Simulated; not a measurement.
# Sn8, r2SCAN: a self-consistent calculation at fixed positions

Program: an electronic-structure code (development build), plane waves with its own PAW datasets. The cell matches entry 2310342 of the Crystallography Open Database, at 1.035 times its volume per atom.

## Input

Lengths are in Å, energies in eV and positions fractional. Keys for the starting density, mixing and convergence are left out.

```yaml
crystal:
  lattice:
    - [6.80757702, 2.48835653, 0.0]
    - [6.80757702, -2.48835653, 0.0]
    - [4.67989057, 0.0, -13.21561097]
  atoms:
    - { symbol: Sn, position: [0.0, 0.0, 0.75] }
    - { symbol: Sn, position: [0.0, 0.0, 0.25] }
    - { symbol: Sn, position: [0.5, 0.5, 0.0] }
    - { symbol: Sn, position: [0.5, 0.5, 0.5] }
    - { symbol: Sn, position: [0.222, 0.262, 0.879] }
    - { symbol: Sn, position: [0.738, 0.778, 0.621] }
    - { symbol: Sn, position: [0.778, 0.738, 0.121] }
    - { symbol: Sn, position: [0.262, 0.222, 0.379] }
kpoints:
  mp_grid: { grid: [4, 4, 2], shift: [0.0, 0.0, 0.0] }
magnetization:
  spin_polarized: false
scf:
  occupations: { method: fermi_dirac }
  lower_state_search: "off"
hamiltonian:
  pseudopotentials: { kind: paw }
  xc: r2scan
basis:
  ecutwfc: 500
```

## Result

- Free energy: -48297.4379 eV per cell, -6037.1797 eV per atom (its zero depends on the PAW datasets)
- Energy extrapolated to zero smearing: -48297.2951 eV per cell
- Valence electrons: 112
- k-points at the start of the run: 14
- Spin: not polarised

Electrons near each atom are the smooth valence density's integral over a sphere (radii in Å: Sn 1.40). The spheres may overlap, only waves up to 11 Å⁻¹ are summed, and the values aren't ionic charges.

| Atom | Electrons |
|---|---|
| Sn 1 | 11.87 |
| Sn 2 | 11.87 |
| Sn 3 | 11.88 |
| Sn 4 | 11.88 |
| Sn 5 | 11.87 |
| Sn 6 | 11.87 |
| Sn 7 | 11.87 |
| Sn 8 | 11.87 |

Long-wave Fourier components of the smooth valence density, as its integral over the cell times exp(-iG·r), in electrons:

| h k l | d, Å | Re | Im |
|---|---|---|---|
| 0 0 2 | 6.608 | 2.47 | 0.00 |
| 1 1 0 | 6.417 | 0.24 | 0.00 |
| 1 1 2 | 5.639 | 2.36 | 0.00 |
| 0 1 0 | 4.640 | 2.11 | 0.00 |
| 1 0 0 | 4.640 | 2.11 | 0.00 |
| 0 1 1 | 4.553 | -3.68 | 0.00 |
| 1 0 1 | 4.553 | 3.68 | 0.00 |
| 0 1 -1 | 4.222 | -3.89 | 0.00 |
| 1 0 -1 | 4.222 | 3.89 | 0.00 |
| 0 1 2 | 4.033 | -0.32 | 0.00 |
| 1 0 2 | 4.033 | -0.32 | 0.00 |
| 1 1 -2 | 3.986 | -5.94 | 0.00 |
| 0 1 -2 | 3.599 | -73.4 | 0.00 |
| 1 0 -2 | 3.599 | -73.4 | 0.00 |

This state isn't known to be the ground state.
